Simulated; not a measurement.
# SnMn3N, a composed functional: a self-consistent calculation at fixed positions

Program: an electronic-structure code (development build), plane waves with its own PAW datasets. The cell matches entry 1009050 of the Crystallography Open Database, at 0.976 times its volume per atom.

## Input

Lengths are in Å, energies in eV and positions fractional. Keys for the starting density, mixing and convergence are left out.

```yaml
crystal:
  lattice:
    - [4.02666, 0.0, 0.0]
    - [0.0, 4.02666, 0.0]
    - [0.0, 0.0, 4.02666]
  atoms:
    - { symbol: Sn, position: [0.0, 0.0, 0.0], spin: 0.0 }
    - { symbol: Mn, position: [0.0, 0.5, 0.5], spin: 4.5 }
    - { symbol: Mn, position: [0.5, 0.0, 0.5], spin: -4.5 }
    - { symbol: Mn, position: [0.5, 0.5, 0.0], spin: 4.5 }
    - { symbol: "N", position: [0.5, 0.5, 0.5], spin: 0.0 }
kpoints:
  mp_grid: { grid: [3, 3, 3], shift: [0, 0, 0] }
magnetization:
  spin_polarized: true
scf:
  occupations: { method: gaussian, width: 0.2601 }
hamiltonian:
  pseudopotentials: { kind: paw }
  xc:
    exchange: pbe
    correlation: pbe
    exx: { coeff: 0.137, omega: 0.229 }
basis:
  ecutwfc: 420
```

## Result

The hybrid ran on the mesh above. Its free energy and density were then corrected to a 5×5×5 mesh, by adding the change that a PBE run showed between the two meshes.

- Free energy: -18105.8613 eV per cell, -3621.1723 eV per atom (its zero depends on the PAW datasets)
- Valence electrons: 64
- k-points at the start of the run: 6
- Spin: collinear
- Total spin moment of the cell: about 3.2 μB

Electrons near each atom are the smooth valence density's integral over a sphere (radii in Å: Sn 1.40, Mn 1.40, N 1.02). The spheres may overlap, only waves up to 11 Å⁻¹ are summed, and the values aren't ionic charges. The spin moments are the program's own, from other spheres that don't overlap.

| Atom | Electrons | Spin moment, μB |
|---|---|---|
| Sn 1 | 12.51 | -0.07 |
| Mn 2 | 14.72 | 3.01 |
| Mn 3 | 14.71 | -3.15 |
| Mn 4 | 14.72 | 3.01 |
| N 5 | 5.09 | -0.04 |

Long-wave Fourier components of the smooth valence density, as its integral over the cell times exp(-iG·r), in electrons:

| h k l | d, Å | Re | Im |
|---|---|---|---|
| 0 0 1 | 4.027 | -5.93 | 0.00 |
| 0 1 0 | 4.027 | -5.95 | 0.00 |
| 1 0 0 | 4.027 | -5.93 | 0.00 |
| 0 1 1 | 2.847 | 0.97 | 0.00 |
| 0 1 -1 | 2.847 | 0.97 | 0.00 |
| 1 0 1 | 2.847 | 0.98 | 0.00 |
| 1 0 -1 | 2.847 | 0.98 | 0.00 |
| 1 1 0 | 2.847 | 0.97 | 0.00 |
| 1 -1 0 | 2.847 | 0.97 | 0.00 |
| 1 1 1 | 2.325 | 29.6 | 0.00 |
| 1 1 -1 | 2.325 | 29.6 | 0.00 |
| 1 -1 1 | 2.325 | 29.6 | 0.00 |
| 1 -1 -1 | 2.325 | 29.6 | 0.00 |
| 0 0 2 | 2.013 | 30.0 | 0.00 |

This state isn't known to be the ground state.
